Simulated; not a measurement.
# CH4, PBE: a self-consistent calculation at fixed positions

Program: an electronic-structure code (development build), plane waves with its own PAW datasets. The system is an isolated atom, molecule or cluster in a periodic box.

## Input

Lengths are in Å, energies in eV and positions fractional. Keys for the starting density, mixing and convergence are left out.

```yaml
crystal:
  lattice:
    - [13.178242, 0.0, 0.0]
    - [0.0, 13.008159, 0.0]
    - [0.0, 0.0, 13.011515]
  atoms:
    - { symbol: C, position: [0.504540905, 0.487199214, 0.514799728] }
    - { symbol: H, position: [0.515939702, 0.509239087, 0.439227856] }
    - { symbol: H, position: [0.566329136, 0.439341175, 0.537933543] }
    - { symbol: H, position: [0.433670864, 0.457244136, 0.527594838] }
    - { symbol: H, position: [0.513303056, 0.560658825, 0.560772144] }
kpoints:
  mp_grid: { grid: [1, 1, 1], shift: [0.0, 0.0, 0.0] }
magnetization:
  spin_polarized: false
scf:
  occupations: { method: gaussian, width: 0.021 }
  lower_state_search: "off"
hamiltonian:
  pseudopotentials: { kind: paw }
  xc: pbe
basis:
  ecutwfc: 420
```

## Result

- Free energy: -315.4923 eV per cell, -63.0985 eV per atom (its zero depends on the PAW datasets)
- Energy extrapolated to zero smearing: -315.4923 eV per cell
- Valence electrons: 8
- k-points at the start of the run: 1
- Spin: not polarised

Electrons near each atom are the smooth valence density's integral over a sphere (radii in Å: C 1.06, H 0.66). The spheres may overlap, only waves up to 11 Å⁻¹ are summed, and the values aren't ionic charges.

| Atom | Electrons |
|---|---|
| C 1 | 4.71 |
| H 2 | 0.94 |
| H 3 | 0.90 |
| H 4 | 0.95 |
| H 5 | 0.82 |

Long-wave Fourier components of the smooth valence density, as its integral over the cell times exp(-iG·r), in electrons:

| h k l | d, Å | Re | Im |
|---|---|---|---|
| 1 0 0 | 13.178 | -7.63 | 0.29 |
| 0 0 1 | 13.011 | -7.60 | 0.76 |
| 0 1 0 | 13.008 | -7.61 | -0.52 |
| 1 0 1 | 9.259 | 7.22 | -0.98 |
| 1 0 -1 | 9.259 | 7.28 | 0.45 |
| 1 1 0 | 9.258 | 7.28 | 0.20 |
| 1 -1 0 | 9.258 | 7.25 | -0.72 |
| 0 1 1 | 9.199 | 7.27 | -0.18 |
| 0 1 -1 | 9.199 | 7.19 | 1.21 |
| 1 1 1 | 7.543 | -6.93 | 0.44 |
| 1 1 -1 | 7.543 | -6.92 | -0.88 |
| 1 -1 1 | 7.543 | -6.83 | 1.35 |
| 1 -1 -1 | 7.543 | -6.94 | 0.05 |
| 2 0 0 | 6.589 | 6.64 | -0.53 |

This state isn't known to be the ground state.
